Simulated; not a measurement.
# Cs2Pd2Cl6, a composed functional: a self-consistent calculation at fixed positions

Program: an electronic-structure code (development build), plane waves with its own PAW datasets. The cell is a known structure type with other elements put in, at an estimated volume. It was generated, and needn't be a real material.

## Input

Lengths are in Å, energies in eV and positions fractional. Keys for the starting density, mixing and convergence are left out.

```yaml
crystal:
  lattice:
    - [0.0, 5.24301668, 5.24301668]
    - [5.24301668, 0.0, 5.24301668]
    - [5.24301668, 5.24301668, 0.0]
  atoms:
    - { symbol: Cs, position: [0.25, 0.25, 0.25] }
    - { symbol: Cs, position: [0.75, 0.75, 0.75] }
    - { symbol: Pd, position: [0.5, 0.5, 0.5] }
    - { symbol: Pd, position: [0.0, 0.0, 0.0] }
    - { symbol: Cl, position: [0.76, 0.24, 0.24] }
    - { symbol: Cl, position: [0.24, 0.76, 0.24] }
    - { symbol: Cl, position: [0.24, 0.76, 0.76] }
    - { symbol: Cl, position: [0.76, 0.24, 0.76] }
    - { symbol: Cl, position: [0.24, 0.24, 0.76] }
    - { symbol: Cl, position: [0.76, 0.76, 0.24] }
kpoints:
  mp_grid: { grid: [3, 3, 3], shift: [0.0, 0.0, 0.0] }
magnetization:
  spin_polarized: false
scf:
  occupations: { method: gaussian, width: 0.0129 }
  lower_state_search: "off"
hamiltonian:
  pseudopotentials: { kind: paw }
  xc: { exchange: { b88: 0.39, slater: 0.61 }, correlation: lda }
basis:
  ecutwfc: 420
```

## Result

- Free energy: -31459.2705 eV per cell, -3145.9271 eV per atom (its zero depends on the PAW datasets)
- Energy extrapolated to zero smearing: -31459.2705 eV per cell
- Valence electrons: 96
- k-points at the start of the run: 4
- Spin: not polarised

Electrons near each atom are the smooth valence density's integral over a sphere (radii in Å: Cs 1.40, Pd 1.40, Cl 1.28). The spheres may overlap, only waves up to 11 Å⁻¹ are summed, and the values aren't ionic charges.

| Atom | Electrons |
|---|---|
| Cs 1 | 6.67 |
| Cs 2 | 6.67 |
| Pd 3 | 16.82 |
| Pd 4 | 17.03 |
| Cl 5 | 6.15 |
| Cl 6 | 6.15 |
| Cl 7 | 6.15 |
| Cl 8 | 6.15 |
| Cl 9 | 6.15 |
| Cl 10 | 6.15 |

Long-wave Fourier components of the smooth valence density, as its integral over the cell times exp(-iG·r), in electrons:

| h k l | d, Å | Re | Im |
|---|---|---|---|
| 1 1 1 | 6.054 | 2.21 | 0.00 |
| 0 0 1 | 6.054 | 2.21 | 0.00 |
| 0 1 0 | 6.054 | 2.21 | 0.00 |
| 1 0 0 | 6.054 | 2.21 | 0.00 |
| 0 1 1 | 5.243 | 29.8 | 0.00 |
| 1 0 1 | 5.243 | 29.8 | 0.00 |
| 1 1 0 | 5.243 | 29.8 | 0.00 |
| 1 1 2 | 3.707 | 26.1 | 0.00 |
| 1 2 1 | 3.707 | 26.1 | 0.00 |
| 1 -1 0 | 3.707 | 26.1 | 0.00 |
| 2 1 1 | 3.707 | 26.1 | 0.00 |
| 0 1 -1 | 3.707 | 26.1 | 0.00 |
| 1 0 -1 | 3.707 | 26.1 | 0.00 |
| 1 2 0 | 3.162 | -0.55 | 0.00 |

This state isn't known to be the ground state.
